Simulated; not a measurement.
# K2MnSe2O6, r2SCAN: a self-consistent calculation at fixed positions

Program: an electronic-structure code (development build), plane waves with its own PAW datasets. The cell is strained, with displaced atoms. It was generated, and needn't be a real material.

## Input

Lengths are in Å, energies in eV and positions fractional. Keys for the starting density, mixing and convergence are left out.

```yaml
crystal:
  lattice:
    - [2.835771, 4.924383, 0.032269]
    - [-2.917397, 4.97151, 0.000913]
    - [0.061957, -3.277402, 6.432012]
  atoms:
    - { symbol: K, position: [0.220096, 0.19538, 0.583793] }
    - { symbol: K, position: [0.813932, 0.79404, 0.42302] }
    - { symbol: Mn, position: [0.012389, 0.000261, 0.998368] }
    - { symbol: Se, position: [0.613009, 0.63509, 0.881719] }
    - { symbol: Se, position: [0.363585, 0.392317, 0.11263] }
    - { symbol: O, position: [0.745886, 0.275354, 0.765047] }
    - { symbol: O, position: [0.753053, 0.740433, 0.769917] }
    - { symbol: O, position: [0.285528, 0.745475, 0.779921] }
    - { symbol: O, position: [0.235584, 0.735725, 0.225252] }
    - { symbol: O, position: [0.741273, 0.238012, 0.226995] }
    - { symbol: O, position: [0.2453, 0.253794, 0.235129] }
kpoints:
  mp_grid: { grid: [4, 4, 3], shift: [0.5, 0.5, 0.5] }
magnetization:
  spin_polarized: false
scf:
  occupations: { method: fermi_dirac, width: 0.0322 }
  lower_state_search: "off"
hamiltonian:
  pseudopotentials: { kind: paw }
  xc: r2scan
basis:
  ecutwfc: 500
```

## Result

- Free energy: -21352.9203 eV per cell, -1941.1746 eV per atom (its zero depends on the PAW datasets)
- Energy extrapolated to zero smearing: -21352.8921 eV per cell
- Valence electrons: 101
- k-points at the start of the run: 24
- Spin: not polarised

Electrons near each atom are the smooth valence density's integral over a sphere (radii in Å: K 1.40, Mn 1.40, Se 1.40, O 0.95). The spheres may overlap, only waves up to 11 Å⁻¹ are summed, and the values aren't ionic charges.

| Atom | Electrons |
|---|---|
| K 1 | 7.81 |
| K 2 | 7.81 |
| Mn 3 | 13.98 |
| Se 4 | 16.91 |
| Se 5 | 16.05 |
| O 6 | 5.68 |
| O 7 | 5.71 |
| O 8 | 5.88 |
| O 9 | 5.74 |
| O 10 | 5.61 |
| O 11 | 5.62 |

Long-wave Fourier components of the smooth valence density, as its integral over the cell times exp(-iG·r), in electrons:

| h k l | d, Å | Re | Im |
|---|---|---|---|
| 0 0 1 | 6.443 | 26.1 | 0.78 |
| 0 1 0 | 4.842 | -3.74 | 1.72 |
| 1 0 0 | 4.799 | -2.95 | -2.49 |
| 1 1 -1 | 4.785 | -0.02 | -1.02 |
| 0 1 -1 | 4.458 | 11.0 | 1.41 |
| 1 1 0 | 4.416 | 12.4 | -0.53 |
| 1 0 -1 | 4.375 | 11.8 | 0.81 |
| 1 0 1 | 3.476 | -19.3 | -4.85 |
| 0 1 1 | 3.467 | -19.3 | 1.36 |
| 1 1 -2 | 3.445 | -20.7 | 0.70 |
| 0 0 2 | 3.221 | -7.76 | 0.18 |
| 0 1 -2 | 3.069 | 36.9 | -0.49 |
| 1 1 1 | 3.056 | 39.5 | -1.64 |
| 1 0 -2 | 3.025 | 34.9 | -1.04 |

This state isn't known to be the ground state.
